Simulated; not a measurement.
# O4Tm2Li2, PBE +U: a self-consistent calculation at fixed positions

Program: an electronic-structure code (development build), plane waves with its own PAW datasets. The cell is a known structure type with other elements put in, at an estimated volume. It was generated, and needn't be a real material.

## Input

Lengths are in Å, energies in eV and positions fractional. Keys for the starting density, mixing and convergence are left out.

```yaml
crystal:
  lattice:
    - [0.0, 4.35966452, 0.0]
    - [4.35966452, 0.0, 0.0]
    - [2.17983175, 2.17983175, -4.91983412]
  atoms:
    - { symbol: O, position: [0.219, 0.219, 0.562] }
    - { symbol: O, position: [0.969, 0.469, 0.062] }
    - { symbol: O, position: [0.531, 0.031, 0.938] }
    - { symbol: O, position: [0.781, 0.781, 0.438] }
    - { symbol: Tm, position: [0.0, 0.0, 0.0] }
    - { symbol: Tm, position: [0.75, 0.25, 0.5] }
    - { symbol: Li, position: [0.5, 0.5, 0.0] }
    - { symbol: Li, position: [0.25, 0.75, 0.5] }
kpoints:
  mp_grid: { grid: [5, 5, 4], shift: [0.5, 0.5, 0.0] }
magnetization:
  spin_polarized: true
scf:
  occupations: { method: fermi_dirac }
hamiltonian:
  pseudopotentials: { kind: paw }
  xc: pbe
  hubbard:
    projectors: atomic
    sites: [{ species: Tm, l: f, u: 5.44, j: 0.95 }]
basis:
  ecutwfc: 420
```

## Result

- Free energy: -28513.5577 eV per cell, -3564.1947 eV per atom (its zero depends on the PAW datasets)
- Energy extrapolated to zero smearing: -28513.5577 eV per cell
- Valence electrons: 76
- k-points at the start of the run: 51 (the crystal's symmetry wasn't imposed)
- Spin: collinear
- Total spin moment of the cell: about 0.0 μB

Electrons near each atom are the smooth valence density's integral over a sphere (radii in Å: O 0.95, Tm 1.40, Li 1.40). The spheres may overlap, only waves up to 11 Å⁻¹ are summed, and the values aren't ionic charges. The spin moments are the program's own, from other spheres that don't overlap.

| Atom | Electrons | Spin moment, μB |
|---|---|---|
| O 1 | 5.77 | 0.00 |
| O 2 | 5.77 | 0.00 |
| O 3 | 5.77 | 0.00 |
| O 4 | 5.77 | 0.00 |
| Tm 5 | 21.25 | -1.95 |
| Tm 6 | 21.25 | 1.95 |
| Li 7 | 2.89 | 0.00 |
| Li 8 | 2.89 | 0.00 |

Long-wave Fourier components of the smooth valence density, as its integral over the cell times exp(-iG·r), in electrons:

| h k l | d, Å | Re | Im |
|---|---|---|---|
| 0 1 0 | 3.986 | 17.9 | -17.9 |
| 1 0 0 | 3.986 | 17.9 | 17.9 |
| 0 1 1 | 3.986 | 17.9 | 17.9 |
| 1 0 1 | 3.986 | 17.9 | -17.9 |
| 0 1 -1 | 2.621 | 8.03 | 8.03 |
| 1 0 -1 | 2.621 | 8.03 | -8.03 |
| 0 1 2 | 2.621 | 8.03 | -8.03 |
| 1 0 2 | 2.621 | 8.03 | 8.03 |
| 1 1 0 | 2.612 | 16.8 | 0.00 |
| 1 -1 1 | 2.612 | 16.8 | 0.00 |
| 1 -1 -1 | 2.612 | 16.8 | 0.00 |
| 1 1 2 | 2.612 | 16.8 | 0.00 |
| 0 0 2 | 2.460 | 41.9 | 0.00 |
| 0 2 1 | 2.180 | 41.7 | 0.00 |

This state isn't known to be the ground state. An open f shell has many self-consistent states, and a run often ends in a higher one.
